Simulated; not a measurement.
# Al2LuSn2, a composed functional: a self-consistent calculation at fixed positions

Program: an electronic-structure code (development build), plane waves with its own PAW datasets. The cell is a known structure type with other elements put in, then strained and with its atoms displaced. It was generated, and needn't be a real material.

## Input

Lengths are in Å, energies in eV and positions fractional. Keys for the starting density, mixing and convergence are left out.

```yaml
crystal:
  lattice:
    - [4.349182, 0.016633, 0.004303]
    - [-2.160187, 3.759493, 0.004554]
    - [0.006842, 0.012313, 6.962199]
  atoms:
    - { symbol: Al, position: [0.360785, 0.660141, 0.65431] }
    - { symbol: Al, position: [0.726004, 0.377311, 0.357756] }
    - { symbol: Lu, position: [0.015509, 0.003611, 0.992633] }
    - { symbol: Sn, position: [0.324073, 0.689352, 0.263458] }
    - { symbol: Sn, position: [0.650789, 0.323512, 0.79217] }
kpoints:
  mp_grid: { grid: [5, 5, 3], shift: [0.5, 0.5, 0.0] }
magnetization:
  spin_polarized: false
scf:
  occupations: { method: fermi_dirac }
  lower_state_search: "off"
hamiltonian:
  pseudopotentials: { kind: paw }
  xc:
    exchange: { pbe: { weight: 1.0, kappa: 0.712, mu: 0.274 } }
    correlation: pbesol
basis:
  ecutwfc: 420
```

## Result

- Free energy: -28057.8119 eV per cell, -5611.5624 eV per atom (its zero depends on the PAW datasets)
- Energy extrapolated to zero smearing: -28057.7684 eV per cell
- Valence electrons: 59
- k-points at the start of the run: 38
- Spin: not polarised

Electrons near each atom are the smooth valence density's integral over a sphere (radii in Å: Al 1.40, Lu 1.40, Sn 1.40). The spheres may overlap, only waves up to 11 Å⁻¹ are summed, and the values aren't ionic charges.

| Atom | Electrons |
|---|---|
| Al 1 | 2.09 |
| Al 2 | 2.18 |
| Lu 3 | 22.97 |
| Sn 4 | 12.64 |
| Sn 5 | 12.64 |

Long-wave Fourier components of the smooth valence density, as its integral over the cell times exp(-iG·r), in electrons:

| h k l | d, Å | Re | Im |
|---|---|---|---|
| 0 0 1 | 6.962 | 22.4 | 0.77 |
| 1 0 0 | 3.779 | 8.30 | -2.47 |
| 0 1 0 | 3.768 | 9.99 | 0.03 |
| 1 -1 0 | 3.754 | 7.28 | -2.64 |
| 0 0 2 | 3.481 | 0.88 | 8.03 |
| 1 0 1 | 3.326 | 3.51 | 0.17 |
| 0 1 1 | 3.318 | 33.0 | -2.82 |
| 1 0 -1 | 3.317 | 31.1 | 1.19 |
| 0 1 -1 | 3.309 | 2.81 | -3.64 |
| 1 -1 -1 | 3.305 | 4.56 | -6.88 |
| 1 -1 1 | 3.304 | 31.1 | -1.12 |
| 1 0 2 | 2.565 | 20.1 | -1.32 |
| 0 1 2 | 2.561 | 23.1 | -2.01 |
| 1 0 -2 | 2.556 | 23.9 | 0.84 |

This state isn't known to be the ground state.
